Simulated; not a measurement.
# NaSe, PBE: a self-consistent calculation at fixed positions

Program: an electronic-structure code (development build), plane waves with its own PAW datasets. The cell is a known structure type with other elements put in, at an estimated volume. It was generated, and needn't be a real material.

## Input

Lengths are in Å, energies in eV and positions fractional. Keys for the starting density, mixing and convergence are left out.

```yaml
crystal:
  lattice:
    - [0.0, 2.801784, 2.801784]
    - [2.801784, 0.0, 2.801784]
    - [2.801784, 2.801784, 0.0]
  atoms:
    - { symbol: Na, position: [0.0, 0.0, 0.0] }
    - { symbol: Se, position: [0.25, 0.25, 0.25] }
kpoints:
  mp_grid: { grid: [6, 6, 6], shift: [0.0, 0.0, 0.0] }
magnetization:
  spin_polarized: false
scf:
  occupations: { method: gaussian, width: 0.0235 }
  lower_state_search: "off"
hamiltonian:
  pseudopotentials: { kind: paw }
  xc: pbe
basis:
  ecutwfc: 420
```

## Result

- Free energy: -6954.7190 eV per cell, -3477.3595 eV per atom (its zero depends on the PAW datasets)
- Energy extrapolated to zero smearing: -6954.7176 eV per cell
- Valence electrons: 25
- k-points at the start of the run: 16
- Spin: not polarised

Electrons near each atom are the smooth valence density's integral over a sphere (radii in Å: Na 1.40, Se 1.40). The spheres may overlap, only waves up to 11 Å⁻¹ are summed, and the values aren't ionic charges.

| Atom | Electrons |
|---|---|
| Na 1 | 8.87 |
| Se 2 | 14.95 |

Long-wave Fourier components of the smooth valence density, as its integral over the cell times exp(-iG·r), in electrons:

| h k l | d, Å | Re | Im |
|---|---|---|---|
| 0 0 1 | 3.235 | 6.83 | -11.4 |
| 0 1 0 | 3.235 | 6.83 | -11.4 |
| 1 0 0 | 3.235 | 6.83 | -11.4 |
| 1 1 1 | 3.235 | 6.83 | 11.4 |
| 0 1 1 | 2.802 | -3.91 | 0.00 |
| 1 0 1 | 2.802 | -3.91 | 0.00 |
| 1 1 0 | 2.802 | -3.91 | 0.00 |
| 0 1 -1 | 1.981 | 13.0 | 0.00 |
| 1 0 -1 | 1.981 | 13.0 | 0.00 |
| 1 1 2 | 1.981 | 13.0 | 0.00 |
| 1 -1 0 | 1.981 | 13.0 | 0.00 |
| 1 2 1 | 1.981 | 13.0 | 0.00 |
| 2 1 1 | 1.981 | 13.0 | 0.00 |
| 0 1 2 | 1.690 | 4.58 | 6.47 |

This state isn't known to be the ground state.
